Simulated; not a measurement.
# HoS2Rb, PBE: a self-consistent calculation at fixed positions

Program: an electronic-structure code (development build), plane waves with its own PAW datasets. The cell is strained, with displaced atoms. It was generated, and needn't be a real material.

## Input

Lengths are in Å, energies in eV and positions fractional. Keys for the starting density, mixing and convergence are left out.

```yaml
crystal:
  lattice:
    - [1.955054, 3.37314, 0.036114]
    - [-1.955755, 3.373544, 0.023293]
    - [0.024417, -2.1842, 7.328681]
  atoms:
    - { symbol: Ho, position: [0.508583, 0.51005, 0.497896] }
    - { symbol: S, position: [0.311325, 0.178521, 0.69227] }
    - { symbol: S, position: [0.786223, 0.788757, 0.305363] }
    - { symbol: Rb, position: [0.959724, 0.996194, 0.007243] }
kpoints:
  mp_grid: { grid: [5, 5, 3], shift: [0.0, 0.5, 0.5] }
magnetization:
  spin_polarized: false
scf:
  occupations: { method: fermi_dirac }
  lower_state_search: "off"
hamiltonian:
  pseudopotentials: { kind: paw }
  xc: pbe
basis:
  ecutwfc: 420
```

## Result

- Free energy: -16394.5724 eV per cell, -4098.6431 eV per atom (its zero depends on the PAW datasets)
- Energy extrapolated to zero smearing: -16394.2462 eV per cell
- Valence electrons: 42
- k-points at the start of the run: 38
- Spin: not polarised

Electrons near each atom are the smooth valence density's integral over a sphere (radii in Å: Ho 1.40, S 1.32, Rb 1.40). The spheres may overlap, only waves up to 11 Å⁻¹ are summed, and the values aren't ionic charges.

| Atom | Electrons |
|---|---|
| Ho 1 | 19.06 |
| S 2 | 5.44 |
| S 3 | 5.45 |
| Rb 4 | 7.53 |

Long-wave Fourier components of the smooth valence density, as its integral over the cell times exp(-iG·r), in electrons:

| h k l | d, Å | Re | Im |
|---|---|---|---|
| 0 0 1 | 7.348 | -15.2 | -0.63 |
| 0 0 2 | 3.674 | 14.9 | -0.14 |
| 1 0 0 | 3.351 | -10.4 | 2.12 |
| 0 1 0 | 3.346 | -7.49 | 1.27 |
| 1 1 -1 | 3.325 | -9.27 | 3.25 |
| 1 1 0 | 3.241 | 12.8 | 0.79 |
| 0 1 -1 | 3.232 | 12.7 | -1.36 |
| 1 0 -1 | 3.221 | 13.3 | 2.10 |
| 1 0 1 | 2.902 | 21.9 | -1.17 |
| 0 1 1 | 2.888 | 20.9 | -0.31 |
| 1 1 -2 | 2.854 | 21.0 | -1.45 |
| 1 1 1 | 2.702 | -6.48 | 1.63 |
| 0 1 -2 | 2.680 | -7.38 | 1.67 |
| 1 0 -2 | 2.665 | -6.22 | 1.20 |

This state isn't known to be the ground state.
